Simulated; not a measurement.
# SbS4Cu3, r2SCAN +U: a self-consistent calculation at fixed positions

Program: an electronic-structure code (development build), plane waves with its own PAW datasets. The cell is strained, with displaced atoms. It was generated, and needn't be a real material.

## Input

Lengths are in Å, energies in eV and positions fractional. Keys for the starting density, mixing and convergence are left out.

```yaml
crystal:
  lattice:
    - [-0.014627, 5.525947, -0.009167]
    - [5.405894, -0.014627, 0.067235]
    - [2.628398, 2.764827, -5.333894]
  atoms:
    - { symbol: Sb, position: [0.016435, 0.000835, 0.991366] }
    - { symbol: S, position: [0.374894, 0.368023, 0.750139] }
    - { symbol: S, position: [0.60793, 0.104922, 0.266767] }
    - { symbol: S, position: [0.886963, 0.880495, 0.756588] }
    - { symbol: S, position: [0.139351, 0.612339, 0.240862] }
    - { symbol: Cu, position: [0.757334, 0.25571, 0.51429] }
    - { symbol: Cu, position: [0.2403, 0.752745, 0.506598] }
    - { symbol: Cu, position: [0.507483, 0.518211, 0.987303] }
kpoints:
  mp_grid: { grid: [4, 4, 4], shift: [0.0, 0.0, 0.5] }
magnetization:
  spin_polarized: true
scf:
  occupations: { method: fermi_dirac }
hamiltonian:
  pseudopotentials: { kind: paw }
  xc: r2scan
  hubbard:
    projectors: all-electron-ortho-atomic
    sites: [{ species: Cu, l: d, u_eff: 2.26 }]
basis:
  ecutwfc: 500
```

## Result

- Free energy: -30017.3710 eV per cell, -3752.1714 eV per atom (its zero depends on the PAW datasets)
- Energy extrapolated to zero smearing: -30017.3695 eV per cell
- Valence electrons: 96
- k-points at the start of the run: 32
- Spin: collinear, with every site's spin moment under 0.01 μB

Electrons near each atom are the smooth valence density's integral over a sphere (radii in Å: Sb 1.40, S 1.32, Cu 1.40). The spheres may overlap, only waves up to 11 Å⁻¹ are summed, and the values aren't ionic charges.

| Atom | Electrons |
|---|---|
| Sb 1 | 13.34 |
| S 2 | 5.51 |
| S 3 | 5.37 |
| S 4 | 5.58 |
| S 5 | 5.46 |
| Cu 6 | 18.62 |
| Cu 7 | 18.69 |
| Cu 8 | 18.64 |

Long-wave Fourier components of the smooth valence density, as the integral over the cell of the density times exp(-iG·r), in electrons:

| h k l | d, Å | Re | Im |
|---|---|---|---|
| 0 0 1 | 5.362 | -5.14 | 4.28 |
| 1 0 1 | 4.919 | -7.63 | -0.52 |
| 1 0 0 | 4.905 | -3.91 | -1.25 |
| 0 1 0 | 4.875 | -5.12 | 1.80 |
| 0 1 1 | 4.779 | -4.21 | 1.73 |
| 1 -1 0 | 3.874 | -5.73 | -0.64 |
| 1 1 1 | 3.854 | -5.56 | 1.87 |
| 1 -1 1 | 3.171 | 54.8 | 12.3 |
| 1 1 0 | 3.152 | 53.1 | 7.32 |
| 1 -1 -1 | 3.111 | 52.8 | -9.62 |
| 1 1 2 | 3.106 | 52.9 | -15.4 |
| 0 1 -1 | 3.016 | -6.64 | 2.53 |
| 1 0 2 | 3.006 | -3.44 | -1.87 |
| 1 0 -1 | 2.997 | -6.21 | -0.33 |

This state isn't known to be the ground state.
